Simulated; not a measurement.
# CuEuO2, a composed functional: a self-consistent calculation at fixed positions

Program: an electronic-structure code (development build), plane waves with its own PAW datasets. The cell is strained, with displaced atoms. It was generated, and needn't be a real material.

## Input

Lengths are in Å, energies in eV and positions fractional. Keys for the starting density, mixing and convergence are left out.

```yaml
crystal:
  lattice:
    - [1.625805, 2.850989, 0.020487]
    - [-1.890168, 3.003619, -0.020745]
    - [0.152753, -1.95177, 5.828267]
  atoms:
    - { symbol: Cu, position: [0.99863, 0.985142, 0.005168], spin: 1.0 }
    - { symbol: Eu, position: [0.434538, 0.542938, 0.500088], spin: -7.0 }
    - { symbol: O, position: [0.151647, 0.072152, 0.315988] }
    - { symbol: O, position: [0.868558, 0.931297, 0.658266] }
kpoints:
  mp_grid: { grid: [4, 4, 2], shift: [0, 0, 0] }
magnetization:
  spin_polarized: true
scf:
  occupations: { method: fermi_dirac }
hamiltonian:
  pseudopotentials: { kind: paw }
  xc: { exchange: pbesol, correlation: pbesol, exx: { coeff: 0.057 } }
basis:
  ecutwfc: 420
```

## Result

The hybrid ran on the mesh above. Its free energy and density were then corrected to a 6×6×3 mesh, by adding the change that a PBEsol run showed between the two meshes.

- Free energy: -16386.3794 eV per cell, -4096.5949 eV per atom (its zero depends on the PAW datasets)
- Valence electrons: 48
- k-points at the start of the run: 20
- Spin: collinear
- Total spin moment of the cell: about -6.0 μB

Electrons near each atom are the smooth valence density's integral over a sphere (radii in Å: Cu 1.40, Eu 1.40, O 0.95). The spheres may overlap, only waves up to 11 Å⁻¹ are summed, and the values aren't ionic charges. The spin moments are the program's own, from other spheres that don't overlap.

| Atom | Electrons | Spin moment, μB |
|---|---|---|
| Cu 1 | 18.66 | 0.03 |
| Eu 2 | 15.21 | -5.74 |
| O 3 | 5.75 | 0.06 |
| O 4 | 5.77 | 0.06 |

Long-wave Fourier components of the smooth valence density, as its integral over the cell times exp(-iG·r), in electrons:

| h k l | d, Å | Re | Im |
|---|---|---|---|
| 0 0 1 | 5.827 | -2.02 | -1.01 |
| 0 1 0 | 3.070 | 13.4 | 3.89 |
| 0 1 -1 | 2.965 | 23.0 | -0.67 |
| 0 0 2 | 2.913 | 19.0 | -1.74 |
| 1 1 -1 | 2.878 | 11.4 | -0.42 |
| 1 0 0 | 2.864 | 11.2 | -3.91 |
| 1 1 0 | 2.770 | 24.8 | 2.53 |
| 1 0 -1 | 2.732 | 25.1 | 3.60 |
| 0 1 1 | 2.521 | 14.7 | -1.79 |
| 1 0 1 | 2.435 | 12.7 | 2.65 |
| 1 1 -2 | 2.426 | 13.5 | 4.94 |
| 0 1 -2 | 2.355 | -0.80 | 5.08 |
| 1 1 1 | 2.242 | -1.33 | -0.15 |
| 1 0 -2 | 2.208 | -0.72 | -0.28 |

This state isn't known to be the ground state.
